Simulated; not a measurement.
# BiY, a composed functional: a self-consistent calculation at fixed positions

Program: an electronic-structure code (development build), plane waves with its own PAW datasets. The cell is a known structure type with other elements put in, at an estimated volume. It was generated, and needn't be a real material.

## Input

Lengths are in Å, energies in eV and positions fractional. Keys for the starting density, mixing and convergence are left out.

```yaml
crystal:
  lattice:
    - [0.0, 3.159944, 3.159944]
    - [3.159944, 0.0, 3.159944]
    - [3.159944, 3.159944, 0.0]
  atoms:
    - { symbol: Bi, position: [0.0, 0.0, 0.0] }
    - { symbol: "Y", position: [0.5, 0.5, 0.5] }
kpoints:
  mp_grid: { grid: [5, 5, 5], shift: [0.0, 0.0, 0.0] }
magnetization:
  spin_polarized: false
scf:
  occupations: { method: gaussian, width: 0.0986 }
  lower_state_search: "off"
hamiltonian:
  pseudopotentials: { kind: paw }
  xc: { exchange: r2scan, correlation: pbesol }
basis:
  ecutwfc: 500
```

## Result

- Free energy: -16294.7856 eV per cell, -8147.3928 eV per atom (its zero depends on the PAW datasets)
- Energy extrapolated to zero smearing: -16294.7843 eV per cell
- Valence electrons: 26
- k-points at the start of the run: 10
- Spin: not polarised

Electrons near each atom are the smooth valence density's integral over a sphere (radii in Å: Bi 1.40, Y 1.40). The spheres may overlap, only waves up to 11 Å⁻¹ are summed, and the values aren't ionic charges.

| Atom | Electrons |
|---|---|
| Bi 1 | 13.12 |
| Y 2 | 8.74 |

Long-wave Fourier components of the smooth valence density, as its integral over the cell times exp(-iG·r), in electrons:

| h k l | d, Å | Re | Im |
|---|---|---|---|
| 0 0 1 | 3.649 | 3.33 | 0.00 |
| 0 1 0 | 3.649 | 3.33 | 0.00 |
| 1 0 0 | 3.649 | 3.33 | 0.00 |
| 1 1 1 | 3.649 | 3.33 | 0.00 |
| 0 1 1 | 3.160 | 13.9 | 0.00 |
| 1 0 1 | 3.160 | 13.9 | 0.00 |
| 1 1 0 | 3.160 | 13.9 | 0.00 |
| 0 1 -1 | 2.234 | 8.72 | 0.00 |
| 1 0 -1 | 2.234 | 8.72 | 0.00 |
| 1 1 2 | 2.234 | 8.72 | 0.00 |
| 1 2 1 | 2.234 | 8.72 | 0.00 |
| 1 -1 0 | 2.234 | 8.72 | 0.00 |
| 2 1 1 | 2.234 | 8.72 | 0.00 |
| 0 1 2 | 1.905 | 1.25 | 0.00 |

This state isn't known to be the ground state.
